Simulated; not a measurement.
# NbF5Li2, PBE: a self-consistent calculation at fixed positions

Program: an electronic-structure code (development build), plane waves with its own PAW datasets. The cell is a crystal's, with a point defect. It was generated, and needn't be a real material.

## Input

Lengths are in Å, energies in eV and positions fractional. Keys for the starting density, mixing and convergence are left out.

```yaml
crystal:
  lattice:
    - [2.399024, 4.171073, 0.008226]
    - [-2.395114, 4.168815, 0.023237]
    - [-0.013964, 0.016898, 4.491622]
  atoms:
    - { symbol: Nb, position: [0.98682, 0.013468, 0.010782] }
    - { symbol: F, position: [0.321147, 0.656903, 0.27943] }
    - { symbol: F, position: [0.99878, 0.320316, 0.260456] }
    - { symbol: F, position: [0.983484, 0.676642, 0.754553] }
    - { symbol: F, position: [0.670919, 0.324394, 0.745857] }
    - { symbol: F, position: [0.317207, 0.00189, 0.730026] }
    - { symbol: Li, position: [0.335036, 0.338649, 0.492142] }
    - { symbol: Li, position: [0.667577, 0.657359, 0.494362] }
kpoints:
  mp_grid: { grid: [4, 4, 4], shift: [0.5, 0.5, 0.5] }
magnetization:
  spin_polarized: false
scf:
  occupations: { method: fermi_dirac }
  lower_state_search: "off"
hamiltonian:
  pseudopotentials: { kind: paw }
  xc: pbe
basis:
  ecutwfc: 420
```

## Result

- Free energy: -9009.6527 eV per cell, -1126.2066 eV per atom (its zero depends on the PAW datasets)
- Energy extrapolated to zero smearing: -9009.5072 eV per cell
- Valence electrons: 54
- k-points at the start of the run: 32
- Spin: not polarised

Electrons near each atom are the smooth valence density's integral over a sphere (radii in Å: Nb 1.40, F 0.96, Li 1.40). The spheres may overlap, only waves up to 11 Å⁻¹ are summed, and the values aren't ionic charges.

| Atom | Electrons |
|---|---|
| Nb 1 | 11.88 |
| F 2 | 6.77 |
| F 3 | 6.80 |
| F 4 | 6.75 |
| F 5 | 6.79 |
| F 6 | 6.75 |
| Li 7 | 3.98 |
| Li 8 | 3.75 |

Long-wave Fourier components of the smooth valence density, as its integral over the cell times exp(-iG·r), in electrons:

| h k l | d, Å | Re | Im |
|---|---|---|---|
| 0 0 1 | 4.492 | 2.39 | 5.61 |
| 1 1 0 | 4.170 | 10.6 | -4.96 |
| 1 0 0 | 4.158 | 10.7 | -4.38 |
| 0 1 0 | 4.154 | 0.98 | -1.19 |
| 1 1 1 | 3.067 | 3.68 | -2.27 |
| 0 1 1 | 3.064 | 8.45 | 4.73 |
| 1 0 -1 | 3.054 | 14.4 | 4.95 |
| 1 0 1 | 3.049 | 3.97 | -0.89 |
| 1 1 -1 | 3.045 | 11.7 | 4.19 |
| 0 1 -1 | 3.036 | 9.24 | -6.32 |
| 2 1 0 | 2.406 | -3.47 | 2.97 |
| 1 2 0 | 2.404 | -4.32 | -5.85 |
| 1 -1 0 | 2.397 | -2.34 | -3.53 |
| 0 0 2 | 2.246 | -14.1 | 0.72 |

This state isn't known to be the ground state.
